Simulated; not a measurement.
# Tl2I6LiTm, PBE: a self-consistent calculation at fixed positions

Program: an electronic-structure code (development build), plane waves with its own PAW datasets. The cell is a known structure type with other elements put in, at an estimated volume. It was generated, and needn't be a real material.

## Input

Lengths are in Å, energies in eV and positions fractional. Keys for the starting density, mixing and convergence are left out.

```yaml
crystal:
  lattice:
    - [0.0, 5.66379385, 5.66379385]
    - [5.66379385, 0.0, 5.66379385]
    - [5.66379385, 5.66379385, 0.0]
  atoms:
    - { symbol: Tl, position: [0.25, 0.25, 0.25] }
    - { symbol: Tl, position: [0.75, 0.75, 0.75] }
    - { symbol: I, position: [0.765, 0.235, 0.235] }
    - { symbol: I, position: [0.235, 0.765, 0.235] }
    - { symbol: I, position: [0.235, 0.765, 0.765] }
    - { symbol: I, position: [0.765, 0.235, 0.765] }
    - { symbol: I, position: [0.235, 0.235, 0.765] }
    - { symbol: I, position: [0.765, 0.765, 0.235] }
    - { symbol: Li, position: [0.5, 0.5, 0.5] }
    - { symbol: Tm, position: [0.0, 0.0, 0.0], spin: 2.0 }
kpoints:
  mp_grid: { grid: [3, 3, 3], shift: [0.0, 0.0, 0.0] }
magnetization:
  spin_polarized: true
scf:
  occupations: { method: fermi_dirac }
hamiltonian:
  pseudopotentials: { kind: paw }
  xc: pbe
basis:
  ecutwfc: 420
```

## Result

- Free energy: -81088.8212 eV per cell, -8108.8821 eV per atom (its zero depends on the PAW datasets)
- Energy extrapolated to zero smearing: -81088.7192 eV per cell
- Valence electrons: 154
- k-points at the start of the run: 14 (the crystal's symmetry wasn't imposed)
- Spin: collinear
- Total spin moment of the cell: about 1.9 μB

Electrons near each atom are the smooth valence density's integral over a sphere (radii in Å: Tl 1.40, I 1.40, Li 1.40, Tm 1.40). The spheres may overlap, only waves up to 11 Å⁻¹ are summed, and the values aren't ionic charges. The spin moments are the program's own, from other spheres that don't overlap.

| Atom | Electrons | Spin moment, μB |
|---|---|---|
| Tl 1 | 11.10 | 0.00 |
| Tl 2 | 11.10 | 0.00 |
| I 3 | 15.22 | 0.03 |
| I 4 | 15.22 | 0.03 |
| I 5 | 15.22 | 0.03 |
| I 6 | 15.22 | 0.03 |
| I 7 | 15.22 | 0.03 |
| I 8 | 15.22 | 0.03 |
| Li 9 | 2.43 | 0.01 |
| Tm 10 | 21.33 | 1.65 |

Long-wave Fourier components of the smooth valence density, as its integral over the cell times exp(-iG·r), in electrons:

| h k l | d, Å | Re | Im |
|---|---|---|---|
| 1 1 1 | 6.540 | 26.7 | 0.00 |
| 0 0 1 | 6.540 | 26.7 | 0.00 |
| 0 1 0 | 6.540 | 26.7 | 0.00 |
| 1 0 0 | 6.540 | 26.7 | 0.00 |
| 0 1 1 | 5.664 | 31.0 | 0.00 |
| 1 0 1 | 5.664 | 31.0 | 0.00 |
| 1 1 0 | 5.664 | 31.0 | 0.00 |
| 0 1 -1 | 4.005 | 13.5 | 0.00 |
| 1 0 -1 | 4.005 | 13.5 | 0.00 |
| 1 1 2 | 4.005 | 13.5 | 0.00 |
| 1 2 1 | 4.005 | 13.5 | 0.00 |
| 1 -1 0 | 4.005 | 13.5 | 0.00 |
| 2 1 1 | 4.005 | 13.5 | 0.00 |
| 1 2 2 | 3.415 | 12.9 | 0.00 |

This state isn't known to be the ground state. An open f shell has many self-consistent states, and a run often ends in a higher one.
